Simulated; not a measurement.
# W3Au, PBEsol with spin-orbit coupling: a self-consistent calculation at fixed positions

Program: an electronic-structure code (development build), plane waves with its own PAW datasets. The cell is a known structure type with other elements put in, at an estimated volume. It was generated, and needn't be a real material.

## Input

Lengths are in Å, energies in eV and positions fractional. Keys for the starting density, mixing and convergence are left out.

```yaml
crystal:
  lattice:
    - [4.28530945, 0.0, 0.0]
    - [0.0, 4.28530945, 0.0]
    - [0.0, 0.0, 4.28530945]
  atoms:
    - { symbol: W, position: [0.0, 0.5, 0.5], spin: 1, spin_axis: [0.0, 0.0, 1.0] }
    - { symbol: W, position: [0.5, 0.0, 0.5], spin: 1, spin_axis: [0.0, 0.0, 1.0] }
    - { symbol: W, position: [0.5, 0.5, 0.0], spin: 1, spin_axis: [0.0, 0.0, 1.0] }
    - { symbol: Au, position: [0.0, 0.0, 0.0] }
kpoints:
  mp_grid: { grid: [4, 4, 4], shift: [0.0, 0.0, 0.0] }
magnetization:
  noncollinear: true
  spin_orbit: true
scf:
  occupations: { method: fermi_dirac, width: 0.0203 }
hamiltonian:
  pseudopotentials: { kind: paw_fr }
  xc: pbesol
basis:
  ecutwfc: 420
```

## Result

- Free energy: -43882.6613 eV per cell, -10970.6653 eV per atom (its zero depends on the PAW datasets)
- Energy extrapolated to zero smearing: -43882.6598 eV per cell
- Valence electrons: 61
- k-points at the start of the run: 18
- Spin: spinor wavefunctions, with every site's spin moment under 0.01 μB

Electrons near each atom are the smooth valence density's integral over a sphere (radii in Å: W 1.40, Au 1.40). The spheres may overlap, only waves up to 11 Å⁻¹ are summed, and the values aren't ionic charges.

| Atom | Electrons |
|---|---|
| W 1 | 12.07 |
| W 2 | 12.07 |
| W 3 | 12.07 |
| Au 4 | 17.85 |

Long-wave Fourier components of the smooth valence density, as its integral over the cell times exp(-iG·r), in electrons:

| h k l | d, Å | Re | Im |
|---|---|---|---|
| 0 0 1 | 4.285 | 4.81 | 0.00 |
| 0 1 0 | 4.285 | 4.81 | 0.00 |
| 1 0 0 | 4.285 | 4.81 | 0.00 |
| 0 1 1 | 3.030 | 4.45 | 0.00 |
| 0 1 -1 | 3.030 | 4.45 | 0.00 |
| 1 0 1 | 3.030 | 4.45 | 0.00 |
| 1 0 -1 | 3.030 | 4.45 | 0.00 |
| 1 1 0 | 3.030 | 4.45 | 0.00 |
| 1 -1 0 | 3.030 | 4.45 | 0.00 |
| 1 1 1 | 2.474 | 26.2 | 0.00 |
| 1 1 -1 | 2.474 | 26.2 | 0.00 |
| 1 -1 1 | 2.474 | 26.2 | 0.00 |
| 1 -1 -1 | 2.474 | 26.2 | 0.00 |
| 0 0 2 | 2.143 | 21.0 | 0.00 |

This state isn't known to be the ground state.
